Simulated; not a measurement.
# MgBr2Ge2H4, a composed functional: a self-consistent calculation at fixed positions

Program: an electronic-structure code (development build), plane waves with its own PAW datasets. The cell is a known structure type with other elements put in, then strained and with its atoms displaced. It was generated, and needn't be a real material.

## Input

Lengths are in Å, energies in eV and positions fractional. Keys for the starting density, mixing and convergence are left out.

```yaml
crystal:
  lattice:
    - [4.139918, 4.84761, 0.029942]
    - [4.105961, -4.818264, 0.02486]
    - [0.60745, 0.000115, -4.016327]
  atoms:
    - { symbol: Mg, position: [0.003178, 0.994072, 0.008644] }
    - { symbol: Br, position: [0.240786, 0.242685, 0.424384] }
    - { symbol: Br, position: [0.762847, 0.751442, 0.585965] }
    - { symbol: Ge, position: [0.238206, 0.761577, 0.009013] }
    - { symbol: Ge, position: [0.759555, 0.236413, 0.007875] }
    - { symbol: H, position: [0.390314, 0.767173, 0.848131] }
    - { symbol: H, position: [0.230575, 0.612332, 0.145756] }
    - { symbol: H, position: [0.612064, 0.235368, 0.158077] }
    - { symbol: H, position: [0.762781, 0.396872, 0.8494] }
kpoints:
  mp_grid: { grid: [3, 3, 5], shift: [0.0, 0.0, 0.0] }
magnetization:
  spin_polarized: false
scf:
  occupations: { method: fermi_dirac }
  lower_state_search: "off"
hamiltonian:
  pseudopotentials: { kind: paw }
  xc:
    exchange: { pbe: { weight: 1.0, kappa: 0.655, mu: 0.1264 } }
    correlation: pbe
basis:
  ecutwfc: 420
```

## Result

- Free energy: -15913.2019 eV per cell, -1768.1335 eV per atom (its zero depends on the PAW datasets)
- Energy extrapolated to zero smearing: -15913.1811 eV per cell
- Valence electrons: 56
- k-points at the start of the run: 23
- Spin: not polarised

Electrons near each atom are the smooth valence density's integral over a sphere (radii in Å: Mg 1.40, Br 1.40, Ge 1.40, H 0.66). The spheres may overlap, only waves up to 11 Å⁻¹ are summed, and the values aren't ionic charges.

| Atom | Electrons |
|---|---|
| Mg 1 | 9.29 |
| Br 2 | 6.03 |
| Br 3 | 6.03 |
| Ge 4 | 14.09 |
| Ge 5 | 13.99 |
| H 6 | 1.13 |
| H 7 | 1.30 |
| H 8 | 1.22 |
| H 9 | 1.06 |

Long-wave Fourier components of the smooth valence density, as its integral over the cell times exp(-iG·r), in electrons:

| h k l | d, Å | Re | Im |
|---|---|---|---|
| 1 0 0 | 6.258 | 10.3 | -0.17 |
| 0 1 0 | 6.214 | 10.1 | 0.38 |
| 1 -1 0 | 4.833 | -7.15 | -0.86 |
| 1 1 0 | 4.081 | 23.5 | 0.36 |
| 0 0 1 | 4.020 | 24.5 | -1.37 |
| 1 0 1 | 3.564 | 3.89 | -0.51 |
| 0 1 1 | 3.558 | 4.43 | -0.11 |
| 1 0 -1 | 3.226 | 11.4 | 0.36 |
| 0 1 -1 | 3.219 | 11.7 | 1.01 |
| 2 0 0 | 3.129 | -19.6 | -0.50 |
| 0 2 0 | 3.107 | -19.4 | 0.08 |
| 1 1 1 | 3.094 | 35.4 | -1.23 |
| 1 -1 -1 | 3.092 | -18.7 | -1.12 |
| 1 -1 1 | 3.089 | -18.6 | 0.57 |

This state isn't known to be the ground state.
